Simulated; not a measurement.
# Ag8Te4, r2SCAN: a self-consistent calculation at fixed positions

Program: an electronic-structure code (development build), plane waves with its own PAW datasets. The cell is strained, with displaced atoms. It was generated, and needn't be a real material.

## Input

Lengths are in Å, energies in eV and positions fractional. Keys for the starting density, mixing and convergence are left out.

```yaml
crystal:
  lattice:
    - [7.884295, 0.013894, 0.021668]
    - [0.007694, 4.385343, -0.028575]
    - [3.106367, -0.042311, 7.296289]
  atoms:
    - { symbol: Ag, position: [0.640939, 0.157651, 0.361213] }
    - { symbol: Ag, position: [0.857011, 0.64414, 0.12722] }
    - { symbol: Ag, position: [0.357154, 0.850065, 0.616849] }
    - { symbol: Ag, position: [0.15926, 0.328337, 0.871158] }
    - { symbol: Ag, position: [0.334114, 0.827552, 0.992723] }
    - { symbol: Ag, position: [0.153303, 0.326061, 0.502509] }
    - { symbol: Ag, position: [0.6613, 0.198515, 0.993581] }
    - { symbol: Ag, position: [0.839749, 0.665107, 0.494746] }
    - { symbol: Te, position: [0.036296, 0.165628, 0.230163] }
    - { symbol: Te, position: [0.475114, 0.638164, 0.238355] }
    - { symbol: Te, position: [0.975126, 0.819515, 0.745894] }
    - { symbol: Te, position: [0.526324, 0.314029, 0.743124] }
kpoints:
  mp_grid: { grid: [3, 4, 3], shift: [0.5, 0.0, 0.0] }
magnetization:
  spin_polarized: false
scf:
  occupations: { method: fermi_dirac }
  lower_state_search: "off"
hamiltonian:
  pseudopotentials: { kind: paw }
  xc: r2scan
basis:
  ecutwfc: 500
```

## Result

- Free energy: -88810.9703 eV per cell, -7400.9142 eV per atom (its zero depends on the PAW datasets)
- Energy extrapolated to zero smearing: -88810.9643 eV per cell
- Valence electrons: 216
- k-points at the start of the run: 19
- Spin: not polarised

Electrons near each atom are the smooth valence density's integral over a sphere (radii in Å: Ag 1.40, Te 1.40). The spheres may overlap, only waves up to 11 Å⁻¹ are summed, and the values aren't ionic charges.

| Atom | Electrons |
|---|---|
| Ag 1 | 18.14 |
| Ag 2 | 18.15 |
| Ag 3 | 18.14 |
| Ag 4 | 18.20 |
| Ag 5 | 18.11 |
| Ag 6 | 18.08 |
| Ag 7 | 18.12 |
| Ag 8 | 18.07 |
| Te 9 | 14.24 |
| Te 10 | 14.24 |
| Te 11 | 14.22 |
| Te 12 | 14.26 |

Long-wave Fourier components of the smooth valence density, as the integral over the cell of the density times exp(-iG·r), in electrons:

| h k l | d, Å | Re | Im |
|---|---|---|---|
| 0 0 1 | 7.287 | 1.84 | -0.22 |
| 1 0 0 | 7.245 | -0.55 | -1.90 |
| 1 0 1 | 6.602 | 23.4 | -0.99 |
| 0 1 0 | 4.385 | -3.42 | -4.68 |
| 1 0 -1 | 4.351 | -33.8 | -0.09 |
| 1 0 2 | 3.938 | 1.01 | -5.21 |
| 2 0 1 | 3.918 | -4.58 | -2.66 |
| 0 1 -1 | 3.779 | 3.28 | -6.37 |
| 1 1 0 | 3.765 | -11.9 | -1.56 |
| 1 -1 0 | 3.738 | -11.4 | -7.61 |
| 0 1 1 | 3.736 | 3.19 | 0.97 |
| 1 -1 1 | 3.660 | 2.43 | -2.66 |
| 1 1 1 | 3.646 | 3.86 | -3.88 |
| 0 0 2 | 3.644 | 11.6 | -3.01 |

This state isn't known to be the ground state.
